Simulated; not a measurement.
# VNaO2, LC-ωPBE: a self-consistent calculation at fixed positions

Program: an electronic-structure code (development build), plane waves with its own PAW datasets. The cell is a known structure type with other elements put in, at an estimated volume. It was generated, and needn't be a real material.

## Input

Lengths are in Å, energies in eV and positions fractional. Keys for the starting density, mixing and convergence are left out.

```yaml
crystal:
  lattice:
    - [1.4992, 2.59669, 0.0]
    - [-1.4992, 2.59669, 0.0]
    - [0.0, -1.731123, 5.461203]
  atoms:
    - { symbol: V, position: [0.5, 0.5, 0.5], spin: 2.0 }
    - { symbol: Na, position: [0.0, 0.0, 0.0], spin: 0.0 }
    - { symbol: O, position: [0.235, 0.235, 0.705], spin: 0.0 }
    - { symbol: O, position: [0.765, 0.765, 0.295], spin: 0.0 }
kpoints:
  mp_grid: { grid: [4, 4, 2], shift: [0, 0, 0] }
magnetization:
  spin_polarized: true
scf:
  occupations: { method: gaussian, width: 0.0146 }
hamiltonian:
  pseudopotentials: { kind: paw }
  xc: lc_wpbe
basis:
  ecutwfc: 420
```

## Result

The hybrid ran on the mesh above. Its free energy and density were then corrected to a 7×7×4 mesh, by adding the change that a PBE run showed between the two meshes.

- Free energy: -5540.8813 eV per cell, -1385.2203 eV per atom (its zero depends on the PAW datasets)
- Valence electrons: 34
- k-points at the start of the run: 14
- Spin: collinear
- Total spin moment of the cell: about 2.0 μB

Electrons near each atom are the smooth valence density's integral over a sphere (radii in Å: V 1.40, Na 1.40, O 0.95). The spheres may overlap, only waves up to 11 Å⁻¹ are summed, and the values aren't ionic charges. The spin moments are the program's own, from other spheres that don't overlap.

| Atom | Electrons | Spin moment, μB |
|---|---|---|
| V 1 | 12.54 | 1.58 |
| Na 2 | 8.53 | 0.00 |
| O 3 | 5.77 | 0.02 |
| O 4 | 5.77 | 0.02 |

Long-wave Fourier components of the smooth valence density, as its integral over the cell times exp(-iG·r), in electrons:

| h k l | d, Å | Re | Im |
|---|---|---|---|
| 0 0 1 | 5.461 | -6.12 | 0.00 |
| 0 0 2 | 2.731 | 6.88 | 0.00 |
| 0 1 0 | 2.565 | -0.24 | 0.00 |
| 1 1 -1 | 2.565 | -0.24 | 0.00 |
| 1 0 0 | 2.565 | -0.24 | 0.00 |
| 0 1 -1 | 2.475 | 5.46 | 0.00 |
| 1 0 -1 | 2.475 | 5.46 | 0.00 |
| 1 1 0 | 2.475 | 5.46 | 0.00 |
| 0 1 1 | 2.193 | 18.4 | 0.00 |
| 1 1 -2 | 2.193 | 18.4 | 0.00 |
| 1 0 1 | 2.193 | 18.4 | 0.00 |
| 0 1 -2 | 2.035 | 2.33 | 0.00 |
| 1 0 -2 | 2.035 | 2.33 | 0.00 |
| 1 1 1 | 2.035 | 2.32 | 0.00 |

This state isn't known to be the ground state. A hybrid can settle in a wrong state on a partly filled d or f shell, so these values are doubtful.
